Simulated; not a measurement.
# ScCo3B2, a composed functional: a self-consistent calculation at fixed positions

Program: an electronic-structure code (development build), plane waves with its own PAW datasets. The cell is a slab in vacuum. It was generated, and needn't be a real material.

## Input

Lengths are in Å, energies in eV and positions fractional. Keys for the starting density, mixing and convergence are left out.

```yaml
crystal:
  lattice:
    - [5.632756, 0.0, 0.0]
    - [-2.091429, -4.372497, 0.0]
    - [0.0, 0.0, 18.58926064]
  atoms:
    - { symbol: Sc, position: [0.748856, 0.899834, 0.54125653] }
    - { symbol: Co, position: [0.153046, 0.862934, 0.54123511], spin: 3.0 }
    - { symbol: Co, position: [0.226808, 0.351255, 0.54274674], spin: 3.0 }
    - { symbol: Co, position: [0.866577, 0.444451, 0.47967807], spin: 3.0 }
    - { symbol: B, position: [0.267326, 0.598928, 0.45725326] }
    - { symbol: B, position: [0.479779, 0.284861, 0.50474851] }
kpoints:
  mp_grid: { grid: [4, 4, 1], shift: [0.0, 0.0, 0.0] }
magnetization:
  spin_polarized: true
scf:
  occupations: { method: fermi_dirac }
hamiltonian:
  pseudopotentials: { kind: paw }
  xc: { exchange: pbe, correlation: lda }
efield:
  axis: 3
  dipole_correction: true
basis:
  ecutwfc: 420
```

## Result

- Free energy: -17938.7970 eV per cell, -2989.7995 eV per atom (its zero depends on the PAW datasets)
- Energy extrapolated to zero smearing: -17938.6959 eV per cell
- Valence electrons: 68
- k-points at the start of the run: 10
- Spin: collinear
- Total spin moment of the cell: about 2.0 μB

Electrons near each atom are the smooth valence density's integral over a sphere (radii in Å: Sc 1.40, Co 1.39, B 1.15). The spheres may overlap, only waves up to 11 Å⁻¹ are summed, and the values aren't ionic charges. The spin moments are the program's own, from other spheres that don't overlap.

| Atom | Electrons | Spin moment, μB |
|---|---|---|
| Sc 1 | 9.54 | -0.14 |
| Co 2 | 16.82 | 1.08 |
| Co 3 | 17.30 | 0.29 |
| Co 4 | 16.77 | 0.93 |
| B 5 | 2.52 | -0.02 |
| B 6 | 2.99 | -0.04 |

Long-wave Fourier components of the smooth valence density, as its integral over the cell times exp(-iG·r), in electrons:

| h k l | d, Å | Re | Im |
|---|---|---|---|
| 0 0 1 | 18.589 | -65.4 | 8.67 |
| 0 0 2 | 9.295 | 58.1 | -16.1 |
| 0 0 3 | 6.196 | -47.5 | 21.5 |
| 1 0 0 | 5.081 | 18.5 | -10.2 |
| 1 0 1 | 4.902 | -12.1 | 11.0 |
| 1 0 -1 | 4.902 | -23.7 | 7.93 |
| 0 0 4 | 4.647 | 35.2 | -24.3 |
| 1 0 2 | 4.459 | 5.26 | -10.1 |
| 1 0 -2 | 4.459 | 27.4 | -4.52 |
| 1 -1 0 | 4.377 | -1.71 | -4.47 |
| 0 1 0 | 4.372 | -8.53 | -1.81 |
| 1 -1 1 | 4.261 | 0.95 | 9.44 |
| 1 -1 -1 | 4.261 | 3.01 | -0.31 |
| 0 1 1 | 4.256 | 7.37 | 5.75 |

This state isn't known to be the ground state.
